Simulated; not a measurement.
# Tl2Yb, a composed functional: a self-consistent calculation at fixed positions

Program: an electronic-structure code (development build), plane waves with its own PAW datasets. The cell is a known structure type with other elements put in, at an estimated volume. It was generated, and needn't be a real material.

## Input

Lengths are in Å, energies in eV and positions fractional. Keys for the starting density, mixing and convergence are left out.

```yaml
crystal:
  lattice:
    - [0.0, 3.88741693, 3.88741693]
    - [3.88741693, 0.0, 3.88741693]
    - [3.88741693, 3.88741693, 0.0]
  atoms:
    - { symbol: Tl, position: [0.25, 0.25, 0.25], spin: 0.0 }
    - { symbol: Tl, position: [0.75, 0.75, 0.75], spin: 0.0 }
    - { symbol: Yb, position: [0.0, 0.0, 0.0], spin: 1.0 }
kpoints:
  mp_grid: { grid: [2, 2, 2], shift: [0, 0, 0] }
magnetization:
  spin_polarized: true
scf:
  occupations: { method: fermi_dirac }
hamiltonian:
  pseudopotentials: { kind: paw }
  xc:
    exchange: pbe
    correlation: pbe
    exx: { coeff: 0.186, omega: 0.224 }
basis:
  ecutwfc: 420
```

## Result

The hybrid ran on the mesh above. Its free energy and density were then corrected to a 4×4×4 mesh, by adding the change that a PBE run showed between the two meshes.

- Free energy: -36687.3024 eV per cell, -12229.1008 eV per atom (its zero depends on the PAW datasets)
- Valence electrons: 50
- k-points at the start of the run: 3
- Spin: collinear
- Total spin moment of the cell: about 0.8 μB

Electrons near each atom are the smooth valence density's integral over a sphere (radii in Å: Tl 1.40, Yb 1.40). The spheres may overlap, only waves up to 11 Å⁻¹ are summed, and the values aren't ionic charges. The spin moments are the program's own, from other spheres that don't overlap.

| Atom | Electrons | Spin moment, μB |
|---|---|---|
| Tl 1 | 11.24 | 0.12 |
| Tl 2 | 11.24 | 0.12 |
| Yb 3 | 22.02 | 0.16 |

Long-wave Fourier components of the smooth valence density, as its integral over the cell times exp(-iG·r), in electrons:

| h k l | d, Å | Re | Im |
|---|---|---|---|
| 0 0 1 | 4.489 | 19.6 | 0.00 |
| 0 1 0 | 4.489 | 19.6 | 0.00 |
| 1 0 0 | 4.489 | 19.6 | 0.00 |
| 1 1 1 | 4.489 | 19.6 | 0.00 |
| 0 1 1 | 3.887 | 1.33 | 0.00 |
| 1 0 1 | 3.887 | 1.33 | 0.00 |
| 1 1 0 | 3.887 | 1.33 | 0.00 |
| 0 1 -1 | 2.749 | 28.1 | 0.00 |
| 1 0 -1 | 2.749 | 28.1 | 0.00 |
| 1 1 2 | 2.749 | 28.1 | 0.00 |
| 1 2 1 | 2.749 | 28.1 | 0.00 |
| 1 -1 0 | 2.749 | 28.1 | 0.00 |
| 2 1 1 | 2.749 | 28.1 | 0.00 |
| 0 1 2 | 2.344 | 14.0 | 0.00 |

This state isn't known to be the ground state.
